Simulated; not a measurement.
# OsInSr2O6, PBEsol +U: a self-consistent calculation at fixed positions

Program: an electronic-structure code (development build), plane waves with its own PAW datasets. The cell is a known structure type with other elements put in, at an estimated volume. It was generated, and needn't be a real material.

## Input

Lengths are in Å, energies in eV and positions fractional. Keys for the starting density, mixing and convergence are left out.

```yaml
crystal:
  lattice:
    - [0.0, 4.12566758, 4.12566758]
    - [4.12566758, 0.0, 4.12566758]
    - [4.12566758, 4.12566758, 0.0]
  atoms:
    - { symbol: Os, position: [0.0, 0.0, 0.0], spin: 3.0 }
    - { symbol: In, position: [0.5, 0.5, 0.5] }
    - { symbol: Sr, position: [0.25, 0.25, 0.25] }
    - { symbol: Sr, position: [0.75, 0.75, 0.75] }
    - { symbol: O, position: [0.761775817, 0.238224183, 0.238224183] }
    - { symbol: O, position: [0.238224183, 0.761775817, 0.761775817] }
    - { symbol: O, position: [0.238224183, 0.761775817, 0.238224183] }
    - { symbol: O, position: [0.761775817, 0.238224183, 0.761775817] }
    - { symbol: O, position: [0.238224183, 0.238224183, 0.761775817] }
    - { symbol: O, position: [0.761775817, 0.761775817, 0.238224183] }
kpoints:
  mp_grid: { grid: [4, 4, 4], shift: [0.0, 0.0, 0.0] }
magnetization:
  spin_polarized: true
scf:
  occupations: { method: fermi_dirac, width: 0.0305 }
hamiltonian:
  pseudopotentials: { kind: paw }
  xc: pbesol
  hubbard:
    projectors: all-electron-ortho-atomic
    sites: [{ species: Os, l: d, u_eff: 2.61 }]
basis:
  ecutwfc: 420
```

## Result

- Free energy: -27127.8592 eV per cell, -2712.7859 eV per atom (its zero depends on the PAW datasets)
- Energy extrapolated to zero smearing: -27127.8592 eV per cell
- Valence electrons: 85
- k-points at the start of the run: 8
- Spin: collinear
- Total spin moment of the cell: about 3.0 μB

Electrons near each atom are the smooth valence density's integral over a sphere (radii in Å: Os 1.40, In 1.40, Sr 1.40, O 0.95). The spheres may overlap, only waves up to 11 Å⁻¹ are summed, and the values aren't ionic charges. The spin moments are the program's own, from other spheres that don't overlap.

| Atom | Electrons | Spin moment, μB |
|---|---|---|
| Os 1 | 15.45 | 1.36 |
| In 2 | 11.66 | 0.00 |
| Sr 3 | 7.95 | 0.01 |
| Sr 4 | 7.95 | 0.01 |
| O 5 | 5.68 | 0.11 |
| O 6 | 5.68 | 0.11 |
| O 7 | 5.68 | 0.11 |
| O 8 | 5.68 | 0.11 |
| O 9 | 5.68 | 0.11 |
| O 10 | 5.68 | 0.11 |

Eigenvalues of the Hubbard occupation matrices (spin up; spin down):

- Os 1 5d: 0.46 0.46 0.99 0.99 0.99; 0.36 0.36 0.36 0.42 0.42

Long-wave Fourier components of the smooth valence density, as the integral over the cell of the density times exp(-iG·r), in electrons:

| h k l | d, Å | Re | Im |
|---|---|---|---|
| 0 0 1 | 4.764 | 4.64 | 0.00 |
| 0 1 0 | 4.764 | 4.64 | 0.00 |
| 1 0 0 | 4.764 | 4.64 | 0.00 |
| 1 1 1 | 4.764 | 4.64 | 0.00 |
| 0 1 1 | 4.126 | 18.7 | 0.00 |
| 1 0 1 | 4.126 | 18.7 | 0.00 |
| 1 1 0 | 4.126 | 18.7 | 0.00 |
| 0 1 -1 | 2.917 | 16.1 | 0.00 |
| 1 0 -1 | 2.917 | 16.1 | 0.00 |
| 1 1 2 | 2.917 | 16.1 | 0.00 |
| 1 2 1 | 2.917 | 16.1 | 0.00 |
| 1 -1 0 | 2.917 | 16.1 | 0.00 |
| 2 1 1 | 2.917 | 16.1 | 0.00 |
| 0 1 2 | 2.488 | 0.28 | 0.00 |

This state isn't known to be the ground state.
